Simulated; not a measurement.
# TaCuN2, a composed functional: a self-consistent calculation at fixed positions

Program: an electronic-structure code (development build), plane waves with its own PAW datasets. The cell is strained, with displaced atoms. It was generated, and needn't be a real material.

## Input

Lengths are in Å, energies in eV and positions fractional. Keys for the starting density, mixing and convergence are left out.

```yaml
crystal:
  lattice:
    - [3.056219, -0.027791, -0.001517]
    - [-1.552177, 2.678081, -0.000191]
    - [0.013234, -1.778151, 5.712867]
  atoms:
    - { symbol: Ta, position: [0.536293, 0.032058, 0.513558] }
    - { symbol: Cu, position: [0.99926, 0.007408, 0.985054] }
    - { symbol: "N", position: [0.075144, 0.158955, 0.334107] }
    - { symbol: "N", position: [0.870553, 0.74985, 0.660377] }
kpoints:
  mp_grid: { grid: [7, 7, 3], shift: [0.0, 0.5, 0.0] }
magnetization:
  spin_polarized: false
scf:
  occupations: { method: fermi_dirac, width: 0.0968 }
hamiltonian:
  pseudopotentials: { kind: paw }
  xc: { exchange: r2scan, correlation: pbe }
basis:
  ecutwfc: 500
```

## Result

- Free energy: -17344.5491 eV per cell, -4336.1373 eV per atom (its zero depends on the PAW datasets)
- Energy extrapolated to zero smearing: -17344.5491 eV per cell
- Valence electrons: 42
- k-points at the start of the run: 74
- Spin: not polarised

Electrons near each atom are the smooth valence density's integral over a sphere (radii in Å: Ta 1.40, Cu 1.40, N 1.02). The spheres may overlap, only waves up to 11 Å⁻¹ are summed, and the values aren't ionic charges.

| Atom | Electrons |
|---|---|
| Ta 1 | 12.39 |
| Cu 2 | 18.75 |
| N 3 | 5.23 |
| N 4 | 5.44 |

Long-wave Fourier components of the smooth valence density, as its integral over the cell times exp(-iG·r), in electrons:

| h k l | d, Å | Re | Im |
|---|---|---|---|
| 0 0 1 | 5.712 | 2.28 | 2.40 |
| 0 0 2 | 2.856 | 17.0 | 1.52 |
| 1 -1 0 | 2.640 | 13.1 | 0.24 |
| 0 1 -1 | 2.632 | 12.1 | -0.12 |
| 1 0 0 | 2.599 | 13.2 | 2.19 |
| 1 -1 1 | 2.550 | 19.1 | 1.32 |
| 0 1 0 | 2.543 | 20.1 | -1.17 |
| 1 0 -1 | 2.515 | 18.9 | -1.88 |
| 1 -1 -1 | 2.268 | 12.1 | 0.34 |
| 0 1 -2 | 2.263 | 11.6 | -4.38 |
| 1 0 1 | 2.240 | 11.8 | -1.01 |
| 1 -1 2 | 2.107 | 3.48 | 3.95 |
| 0 1 1 | 2.103 | 3.80 | 0.29 |
| 1 0 -2 | 2.088 | 3.69 | -2.54 |

This state isn't known to be the ground state.
